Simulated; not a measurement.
# F3Mo, r2SCAN: a self-consistent calculation at fixed positions

Program: an electronic-structure code (development build), plane waves with its own PAW datasets. The cell matches entry 2311072 of the Crystallography Open Database, at 1.021 times its volume per atom.

## Input

Lengths are in Å, energies in eV and positions fractional. Keys for the starting density, mixing and convergence are left out.

```yaml
crystal:
  lattice:
    - [3.925335, 0.0, 0.0]
    - [0.0, 3.925335, 0.0]
    - [0.0, 0.0, 3.925335]
  atoms:
    - { symbol: F, position: [0.5, 0.0, 0.0] }
    - { symbol: F, position: [0.0, 0.5, 0.0] }
    - { symbol: F, position: [0.0, 0.0, 0.5] }
    - { symbol: Mo, position: [0.0, 0.0, 0.0] }
kpoints:
  mp_grid: { grid: [5, 5, 5], shift: [0.0, 0.0, 0.0] }
magnetization:
  spin_polarized: false
scf:
  occupations: { method: fermi_dirac }
  lower_state_search: "off"
hamiltonian:
  pseudopotentials: { kind: paw }
  xc: r2scan
basis:
  ecutwfc: 500
```

## Result

- Free energy: -7396.9127 eV per cell, -1849.2282 eV per atom (its zero depends on the PAW datasets)
- Energy extrapolated to zero smearing: -7396.8547 eV per cell
- Valence electrons: 35
- k-points at the start of the run: 10
- Spin: not polarised

Electrons near each atom are the smooth valence density's integral over a sphere (radii in Å: F 0.96, Mo 1.40). The spheres may overlap, only waves up to 11 Å⁻¹ are summed, and the values aren't ionic charges.

| Atom | Electrons |
|---|---|
| F 1 | 6.83 |
| F 2 | 6.83 |
| F 3 | 6.83 |
| Mo 4 | 13.29 |

Long-wave Fourier components of the smooth valence density, as the integral over the cell of the density times exp(-iG·r), in electrons:

| h k l | d, Å | Re | Im |
|---|---|---|---|
| 0 0 1 | 3.925 | 15.6 | 0.00 |
| 0 1 0 | 3.925 | 15.6 | 0.00 |
| 1 0 0 | 3.925 | 15.6 | 0.00 |
| 0 1 1 | 2.776 | 1.82 | 0.00 |
| 0 1 -1 | 2.776 | 1.82 | 0.00 |
| 1 0 1 | 2.776 | 1.82 | 0.00 |
| 1 0 -1 | 2.776 | 1.82 | 0.00 |
| 1 1 0 | 2.776 | 1.82 | 0.00 |
| 1 -1 0 | 2.776 | 1.82 | 0.00 |
| 1 1 1 | 2.266 | -8.05 | 0.00 |
| 1 1 -1 | 2.266 | -8.05 | 0.00 |
| 1 -1 1 | 2.266 | -8.05 | 0.00 |
| 1 -1 -1 | 2.266 | -8.05 | 0.00 |
| 0 0 2 | 1.963 | 16.0 | 0.00 |

This state isn't known to be the ground state.
